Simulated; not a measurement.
# Tl4O8P4, r2SCAN: a self-consistent calculation at fixed positions

Program: an electronic-structure code (development build), plane waves with its own PAW datasets. The cell is a known structure type with other elements put in, at an estimated volume. It was generated, and needn't be a real material.

## Input

Lengths are in Å, energies in eV and positions fractional. Keys for the starting density, mixing and convergence are left out.

```yaml
crystal:
  lattice:
    - [7.117437, 0.0, 0.0]
    - [0.0, 6.284858, 0.0]
    - [-1.148651, 0.0, 7.076363]
  atoms:
    - { symbol: Tl, position: [0.18837, 0.05659, 0.32438] }
    - { symbol: Tl, position: [0.81163, 0.55659, 0.17562] }
    - { symbol: Tl, position: [0.81163, 0.94341, 0.67562] }
    - { symbol: Tl, position: [0.18837, 0.44341, 0.82438] }
    - { symbol: O, position: [0.242, 0.931, 0.936] }
    - { symbol: O, position: [0.758, 0.431, 0.564] }
    - { symbol: O, position: [0.758, 0.069, 0.064] }
    - { symbol: O, position: [0.242, 0.569, 0.436] }
    - { symbol: O, position: [0.5128, 0.7424, 0.86] }
    - { symbol: O, position: [0.4872, 0.2424, 0.64] }
    - { symbol: O, position: [0.4872, 0.2576, 0.14] }
    - { symbol: O, position: [0.5128, 0.7576, 0.36] }
    - { symbol: P, position: [0.433, 0.908, 0.946] }
    - { symbol: P, position: [0.567, 0.408, 0.554] }
    - { symbol: P, position: [0.567, 0.092, 0.054] }
    - { symbol: P, position: [0.433, 0.592, 0.446] }
kpoints:
  mp_grid: { grid: [3, 3, 3], shift: [0.5, 0.5, 0.0] }
magnetization:
  spin_polarized: false
scf:
  occupations: { method: fermi_dirac }
  lower_state_search: "off"
hamiltonian:
  pseudopotentials: { kind: paw }
  xc: r2scan
basis:
  ecutwfc: 500
```

## Result

- Free energy: -53404.1633 eV per cell, -3337.7602 eV per atom (its zero depends on the PAW datasets)
- Energy extrapolated to zero smearing: -53404.1272 eV per cell
- Valence electrons: 120
- k-points at the start of the run: 10
- Spin: not polarised

Electrons near each atom are the smooth valence density's integral over a sphere (radii in Å: Tl 1.40, O 0.95, P 1.39). The spheres may overlap, only waves up to 11 Å⁻¹ are summed, and the values aren't ionic charges.

| Atom | Electrons |
|---|---|
| Tl 1 | 11.07 |
| Tl 2 | 11.07 |
| Tl 3 | 11.07 |
| Tl 4 | 11.07 |
| O 5 | 6.08 |
| O 6 | 6.08 |
| O 7 | 6.08 |
| O 8 | 6.08 |
| O 9 | 6.05 |
| O 10 | 6.05 |
| O 11 | 6.05 |
| O 12 | 6.05 |
| P 13 | 10.14 |
| P 14 | 10.14 |
| P 15 | 10.14 |
| P 16 | 10.14 |

Long-wave Fourier components of the smooth valence density, as its integral over the cell times exp(-iG·r), in electrons:

| h k l | d, Å | Re | Im |
|---|---|---|---|
| 1 0 0 | 7.026 | -19.8 | 0.00 |
| 0 1 1 | 4.699 | 11.6 | 0.00 |
| 0 1 -1 | 4.699 | 11.6 | 0.00 |
| 1 1 0 | 4.684 | -2.36 | 0.00 |
| 1 -1 0 | 4.684 | 2.36 | 0.00 |
| 1 1 -1 | 4.113 | 6.53 | 0.00 |
| 1 -1 -1 | 4.113 | 6.53 | 0.00 |
| 1 1 1 | 3.727 | -28.8 | 0.00 |
| 1 -1 1 | 3.727 | -28.8 | 0.00 |
| 0 0 2 | 3.538 | -1.69 | 0.00 |
| 2 0 0 | 3.513 | -16.3 | 0.00 |
| 1 0 -2 | 3.385 | -46.6 | 0.00 |
| 0 2 0 | 3.142 | 19.2 | 0.00 |
| 0 1 2 | 3.083 | -17.9 | 0.00 |

This state isn't known to be the ground state.
